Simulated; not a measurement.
# RbKO6Li6, PBE: a self-consistent calculation at fixed positions

Program: an electronic-structure code (development build), plane waves with its own PAW datasets. The cell is disordered. It was generated, and needn't be a real material.

## Input

Lengths are in Å, energies in eV and positions fractional. Keys for the starting density, mixing and convergence are left out.

```yaml
crystal:
  lattice:
    - [5.258635, -0.025561, 0.180465]
    - [-0.489843, 5.017083, -0.137179]
    - [0.3244, -0.017746, 6.357569]
  atoms:
    - { symbol: Rb, position: [0.497473, 0.144592, 0.667591] }
    - { symbol: K, position: [0.271691, 0.934149, 0.13727] }
    - { symbol: O, position: [0.948376, 0.744414, 0.771179] }
    - { symbol: O, position: [0.926795, 0.431439, 0.647572] }
    - { symbol: O, position: [0.453364, 0.565911, 0.319845] }
    - { symbol: O, position: [0.158801, 0.434605, 0.289838] }
    - { symbol: O, position: [0.850932, 0.231504, 0.163722] }
    - { symbol: O, position: [0.864344, 0.412601, 0.369383] }
    - { symbol: Li, position: [0.181403, 0.697621, 0.520742] }
    - { symbol: Li, position: [0.006433, 0.111545, 0.48572] }
    - { symbol: Li, position: [0.660194, 0.640214, 0.972702] }
    - { symbol: Li, position: [0.204774, 0.530843, 0.851597] }
    - { symbol: Li, position: [0.972966, 0.119859, 0.850205] }
    - { symbol: Li, position: [0.691539, 0.664584, 0.543646] }
kpoints:
  mp_grid: { grid: [4, 4, 3], shift: [0.5, 0.5, 0.0] }
magnetization:
  spin_polarized: false
scf:
  occupations: { method: fermi_dirac }
  lower_state_search: "off"
hamiltonian:
  pseudopotentials: { kind: paw }
  xc: pbe
basis:
  ecutwfc: 420
```

## Result

- Free energy: -9425.6941 eV per cell, -673.2639 eV per atom (its zero depends on the PAW datasets)
- Energy extrapolated to zero smearing: -9425.5757 eV per cell
- Valence electrons: 72
- k-points at the start of the run: 24
- Spin: not polarised

Electrons near each atom are the smooth valence density's integral over a sphere (radii in Å: Rb 1.40, K 1.40, O 0.95, Li 1.40). The spheres may overlap, only waves up to 11 Å⁻¹ are summed, and the values aren't ionic charges.

| Atom | Electrons |
|---|---|
| Rb 1 | 7.59 |
| K 2 | 7.96 |
| O 3 | 5.63 |
| O 4 | 5.66 |
| O 5 | 5.56 |
| O 6 | 5.60 |
| O 7 | 5.53 |
| O 8 | 5.62 |
| Li 9 | 3.87 |
| Li 10 | 3.36 |
| Li 11 | 2.87 |
| Li 12 | 3.21 |
| Li 13 | 3.25 |
| Li 14 | 3.67 |

Long-wave Fourier components of the smooth valence density, as its integral over the cell times exp(-iG·r), in electrons:

| h k l | d, Å | Re | Im |
|---|---|---|---|
| 0 0 1 | 6.340 | -7.95 | -3.45 |
| 1 0 0 | 5.216 | 11.2 | -0.46 |
| 0 1 0 | 5.014 | -11.1 | -3.79 |
| 1 0 1 | 4.201 | -7.50 | -0.15 |
| 0 1 -1 | 3.985 | 14.2 | -1.68 |
| 0 1 1 | 3.884 | 5.17 | 7.90 |
| 1 0 -1 | 3.875 | 5.46 | -5.97 |
| 1 -1 0 | 3.811 | -11.2 | -0.07 |
| 1 1 0 | 3.446 | 0.83 | -8.45 |
| 1 -1 1 | 3.388 | 14.1 | 0.98 |
| 0 0 2 | 3.170 | -12.4 | -3.17 |
| 1 -1 -1 | 3.157 | -7.58 | -2.15 |
| 1 1 1 | 3.075 | -7.44 | -10.2 |
| 1 1 -1 | 2.983 | 14.9 | 8.96 |

This state isn't known to be the ground state.
